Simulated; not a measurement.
# Rh, PBEsol: a self-consistent calculation at fixed positions

Program: an electronic-structure code (development build), plane waves with its own PAW datasets. The system is an isolated atom, molecule or cluster in a periodic box.

## Input

Lengths are in Å, energies in eV and positions fractional. Keys for the starting density, mixing and convergence are left out.

```yaml
crystal:
  lattice:
    - [10.228274, 0.0, 0.0]
    - [0.0, 8.83842, 0.0]
    - [0.0, 0.0, 10.959596]
  atoms:
    - { symbol: Rh, position: [0.505219, 0.484518, 0.312684] }
kpoints:
  mp_grid: { grid: [1, 1, 1], shift: [0.0, 0.0, 0.0] }
magnetization:
  spin_polarized: false
scf:
  occupations: { method: gaussian, width: 0.0335 }
  lower_state_search: "off"
hamiltonian:
  pseudopotentials: { kind: paw }
  xc: pbesol
basis:
  ecutwfc: 420
```

## Result

- Free energy: -6331.5617 eV per cell, -6331.5617 eV per atom (its zero depends on the PAW datasets)
- Energy extrapolated to zero smearing: -6331.5409 eV per cell
- Valence electrons: 17
- k-points at the start of the run: 1
- Spin: not polarised

Electrons near each atom are the smooth valence density's integral over a sphere (radii in Å: Rh 1.40). The spheres may overlap, only waves up to 11 Å⁻¹ are summed, and the values aren't ionic charges.

| Atom | Electrons |
|---|---|
| Rh 1 | 15.83 |

Long-wave Fourier components of the smooth valence density, as its integral over the cell times exp(-iG·r), in electrons:

| h k l | d, Å | Re | Im |
|---|---|---|---|
| 0 0 1 | 10.960 | -6.28 | -15.1 |
| 1 0 0 | 10.228 | -16.3 | 0.53 |
| 0 1 0 | 8.838 | -16.0 | -1.56 |
| 1 0 1 | 7.478 | 6.49 | 14.3 |
| 1 0 -1 | 7.478 | 5.54 | -14.7 |
| 0 1 1 | 6.880 | 4.52 | 14.8 |
| 0 1 -1 | 6.880 | 7.29 | -13.6 |
| 1 1 0 | 6.688 | 15.3 | 0.99 |
| 1 -1 0 | 6.688 | 15.2 | -1.99 |
| 1 1 1 | 5.709 | -4.80 | -14.0 |
| 1 1 -1 | 5.709 | -6.56 | 13.3 |
| 1 -1 1 | 5.709 | -7.42 | -12.8 |
| 1 -1 -1 | 5.709 | -3.87 | 14.3 |
| 0 0 2 | 5.480 | -10.4 | 10.4 |

This state isn't known to be the ground state.
